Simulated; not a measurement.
# Cd4P6I2Zn, a composed functional: a self-consistent calculation at fixed positions

Program: an electronic-structure code (development build), plane waves with its own PAW datasets. The cell is a crystal's, with a point defect. It was generated, and needn't be a real material.

## Input

Lengths are in Å, energies in eV and positions fractional. Keys for the starting density, mixing and convergence are left out.

```yaml
crystal:
  lattice:
    - [3.900334, 4.583216, 0.020291]
    - [4.118785, -4.776133, -0.108198]
    - [1.323529, -0.131893, -7.408386]
  atoms:
    - { symbol: Cd, position: [0.105979, 0.841631, 0.021475] }
    - { symbol: Cd, position: [0.836858, 0.151907, 0.523021] }
    - { symbol: Cd, position: [0.665771, 0.353229, 0.922202] }
    - { symbol: Cd, position: [0.344749, 0.643989, 0.463417] }
    - { symbol: P, position: [0.160997, 0.082128, 0.688118] }
    - { symbol: P, position: [0.130816, 0.198369, 0.158518] }
    - { symbol: P, position: [0.030484, 0.441056, 0.011142] }
    - { symbol: P, position: [0.444642, 0.043301, 0.437436] }
    - { symbol: P, position: [0.398268, 0.362794, 0.23894] }
    - { symbol: P, position: [0.351202, 0.402501, 0.763912] }
    - { symbol: I, position: [0.616161, 0.88535, 0.927753] }
    - { symbol: I, position: [0.865588, 0.630817, 0.43147] }
    - { symbol: Zn, position: [0.984348, 0.725901, 0.733764] }
kpoints:
  mp_grid: { grid: [3, 3, 3], shift: [0.0, 0.0, 0.0] }
magnetization:
  spin_polarized: false
scf:
  occupations: { method: cold, width: 0.0186 }
  lower_state_search: "off"
hamiltonian:
  pseudopotentials: { kind: paw }
  xc:
    exchange: { pbe: { weight: 1.0, kappa: 0.483, mu: 0.2485 } }
    correlation: lda
total_charge: -1
basis:
  ecutwfc: 420
```

## Result

- Free energy: -56422.9187 eV per cell, -4340.2245 eV per atom (its zero depends on the PAW datasets)
- Energy extrapolated to zero smearing: -56422.9186 eV per cell
- Valence electrons: 157
- k-points at the start of the run: 14
- Spin: not polarised

Electrons near each atom are the smooth valence density's integral over a sphere (radii in Å: Cd 1.40, P 1.39, I 1.40, Zn 1.40). The spheres may overlap, only waves up to 11 Å⁻¹ are summed, and the values aren't ionic charges.

| Atom | Electrons |
|---|---|
| Cd 1 | 18.94 |
| Cd 2 | 18.87 |
| Cd 3 | 19.05 |
| Cd 4 | 18.92 |
| P 5 | 4.73 |
| P 6 | 5.35 |
| P 7 | 5.10 |
| P 8 | 4.57 |
| P 9 | 4.91 |
| P 10 | 4.66 |
| I 11 | 15.23 |
| I 12 | 15.27 |
| Zn 13 | 11.60 |

Long-wave Fourier components of the smooth valence density, as its integral over the cell times exp(-iG·r), in electrons:

| h k l | d, Å | Re | Im |
|---|---|---|---|
| 0 0 1 | 7.391 | -1.23 | 14.5 |
| 0 1 0 | 6.150 | -3.36 | 18.0 |
| 1 0 0 | 5.902 | 13.2 | 13.0 |
| 0 1 1 | 5.158 | 12.4 | 3.87 |
| 1 0 1 | 4.915 | -19.1 | 1.41 |
| 1 -1 0 | 4.674 | -13.6 | -11.0 |
| 0 1 -1 | 4.390 | 9.92 | -5.39 |
| 1 0 -1 | 4.360 | 7.32 | -0.46 |
| 1 -1 -1 | 3.999 | -2.91 | -26.7 |
| 1 1 0 | 3.937 | 28.1 | 14.1 |
| 1 -1 1 | 3.904 | 7.60 | -32.6 |
| 1 1 1 | 3.778 | -10.1 | 4.02 |
| 0 0 2 | 3.696 | 53.4 | 24.7 |
| 0 1 2 | 3.423 | -3.08 | -6.12 |

This state isn't known to be the ground state.
